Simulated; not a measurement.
# P6In2, PBE: a self-consistent calculation at fixed positions

Program: an electronic-structure code (development build), plane waves with its own PAW datasets. The cell is a known structure type with other elements put in, then strained and with its atoms displaced. It was generated, and needn't be a real material.

## Input

Lengths are in Å, energies in eV and positions fractional. Keys for the starting density, mixing and convergence are left out.

```yaml
crystal:
  lattice:
    - [6.088234, -0.129176, 0.005209]
    - [-3.155987, 5.573903, 0.052584]
    - [0.004205, 0.051439, 5.045188]
  atoms:
    - { symbol: P, position: [0.777137, 0.018905, 0.180095] }
    - { symbol: P, position: [0.676964, 0.859385, 0.745078] }
    - { symbol: P, position: [0.821654, 0.601521, 0.209141] }
    - { symbol: P, position: [0.211597, 0.822319, 0.749294] }
    - { symbol: P, position: [0.303207, 0.14952, 0.307902] }
    - { symbol: P, position: [0.234944, 0.352564, 0.834277] }
    - { symbol: In, position: [0.426151, 0.597677, 0.218364] }
    - { symbol: In, position: [0.720331, 0.346443, 0.776584] }
kpoints:
  mp_grid: { grid: [4, 3, 4], shift: [0.0, 0.0, 0.0] }
magnetization:
  spin_polarized: false
scf:
  occupations: { method: fermi_dirac }
  lower_state_search: "off"
hamiltonian:
  pseudopotentials: { kind: paw }
  xc: pbe
basis:
  ecutwfc: 420
```

## Result

- Free energy: -15723.2125 eV per cell, -1965.4016 eV per atom (its zero depends on the PAW datasets)
- Energy extrapolated to zero smearing: -15723.1418 eV per cell
- Valence electrons: 56
- k-points at the start of the run: 26
- Spin: not polarised

Electrons near each atom are the smooth valence density's integral over a sphere (radii in Å: P 1.39, In 1.40). The spheres may overlap, only waves up to 11 Å⁻¹ are summed, and the values aren't ionic charges.

| Atom | Electrons |
|---|---|
| P 1 | 4.31 |
| P 2 | 4.21 |
| P 3 | 4.28 |
| P 4 | 3.96 |
| P 5 | 4.02 |
| P 6 | 4.21 |
| In 7 | 11.77 |
| In 8 | 11.33 |

Long-wave Fourier components of the smooth valence density, as its integral over the cell times exp(-iG·r), in electrons:

| h k l | d, Å | Re | Im |
|---|---|---|---|
| 0 1 0 | 5.505 | -10.3 | -0.66 |
| 1 -1 0 | 5.421 | 1.86 | 2.28 |
| 1 0 0 | 5.234 | -10.8 | 5.18 |
| 0 0 1 | 5.044 | 6.52 | 0.20 |
| 0 1 1 | 3.757 | 5.96 | 1.54 |
| 1 -1 -1 | 3.708 | -9.24 | 13.8 |
| 0 1 -1 | 3.682 | -12.1 | -2.14 |
| 1 -1 1 | 3.679 | 10.0 | -8.89 |
| 1 0 1 | 3.653 | -8.78 | 6.88 |
| 1 0 -1 | 3.611 | 6.80 | -3.37 |
| 1 -2 0 | 3.202 | 7.25 | -4.28 |
| 1 1 0 | 3.086 | 10.2 | -2.93 |
| 2 -1 0 | 3.042 | 2.53 | -12.6 |
| 0 2 0 | 2.752 | -0.17 | 0.82 |

This state isn't known to be the ground state.
